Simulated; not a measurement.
# Ca4Au4Bi4, PBE: a self-consistent calculation at fixed positions

Program: an electronic-structure code (development build), plane waves with its own PAW datasets. The cell is disordered. It was generated, and needn't be a real material.

## Input

Lengths are in Å, energies in eV and positions fractional. Keys for the starting density, mixing and convergence are left out.

```yaml
crystal:
  lattice:
    - [7.150666, 0.524469, 1.407358]
    - [0.501708, 5.820909, 0.081426]
    - [0.166057, 0.294303, 8.358072]
  atoms:
    - { symbol: Ca, position: [0.020067, 0.538372, 0.957196] }
    - { symbol: Ca, position: [0.616139, 0.759038, 0.238476] }
    - { symbol: Ca, position: [0.260437, 0.200226, 0.354157] }
    - { symbol: Ca, position: [0.50718, 0.393626, 0.906169] }
    - { symbol: Au, position: [0.906017, 0.107767, 0.163781] }
    - { symbol: Au, position: [0.425932, 0.020384, 0.656091] }
    - { symbol: Au, position: [0.681805, 0.870289, 0.865191] }
    - { symbol: Au, position: [0.030255, 0.05966, 0.804182] }
    - { symbol: Bi, position: [0.872953, 0.53531, 0.48479] }
    - { symbol: Bi, position: [0.832437, 0.040285, 0.533844] }
    - { symbol: Bi, position: [0.213016, 0.660918, 0.591329] }
    - { symbol: Bi, position: [0.186461, 0.722918, 0.236784] }
kpoints:
  mp_grid: { grid: [3, 3, 3], shift: [0.0, 0.5, 0.5] }
magnetization:
  spin_polarized: false
scf:
  occupations: { method: fermi_dirac }
  lower_state_search: "off"
hamiltonian:
  pseudopotentials: { kind: paw }
  xc: pbe
basis:
  ecutwfc: 420
```

## Result

- Free energy: -109452.9193 eV per cell, -9121.0766 eV per atom (its zero depends on the PAW datasets)
- Energy extrapolated to zero smearing: -109452.7998 eV per cell
- Valence electrons: 176
- k-points at the start of the run: 14
- Spin: not polarised

Electrons near each atom are the smooth valence density's integral over a sphere (radii in Å: Ca 1.40, Au 1.40, Bi 1.40). The spheres may overlap, only waves up to 11 Å⁻¹ are summed, and the values aren't ionic charges.

| Atom | Electrons |
|---|---|
| Ca 1 | 8.45 |
| Ca 2 | 8.42 |
| Ca 3 | 8.47 |
| Ca 4 | 8.31 |
| Au 5 | 17.76 |
| Au 6 | 17.79 |
| Au 7 | 17.83 |
| Au 8 | 17.79 |
| Bi 9 | 12.98 |
| Bi 10 | 12.89 |
| Bi 11 | 12.91 |
| Bi 12 | 13.00 |

Long-wave Fourier components of the smooth valence density, as the integral over the cell of the density times exp(-iG·r), in electrons:

| h k l | d, Å | Re | Im |
|---|---|---|---|
| 0 0 1 | 8.169 | -8.76 | 16.3 |
| 1 0 0 | 7.055 | 25.4 | 6.70 |
| 1 0 1 | 5.996 | -0.85 | -0.19 |
| 0 1 0 | 5.769 | 36.1 | 13.0 |
| 1 0 -1 | 4.860 | 2.19 | 23.9 |
| 1 1 0 | 4.838 | 1.57 | 6.10 |
| 0 1 1 | 4.751 | 2.44 | 16.4 |
| 0 1 -1 | 4.674 | 0.76 | -20.8 |
| 1 1 1 | 4.485 | 5.78 | -12.5 |
| 1 -1 0 | 4.168 | -1.61 | 21.8 |
| 0 0 2 | 4.085 | -11.8 | -0.49 |
| 1 0 2 | 3.907 | -5.15 | 14.4 |
| 1 1 -1 | 3.901 | 11.1 | 14.6 |
| 1 -1 1 | 3.892 | 25.9 | 16.0 |

This state isn't known to be the ground state.
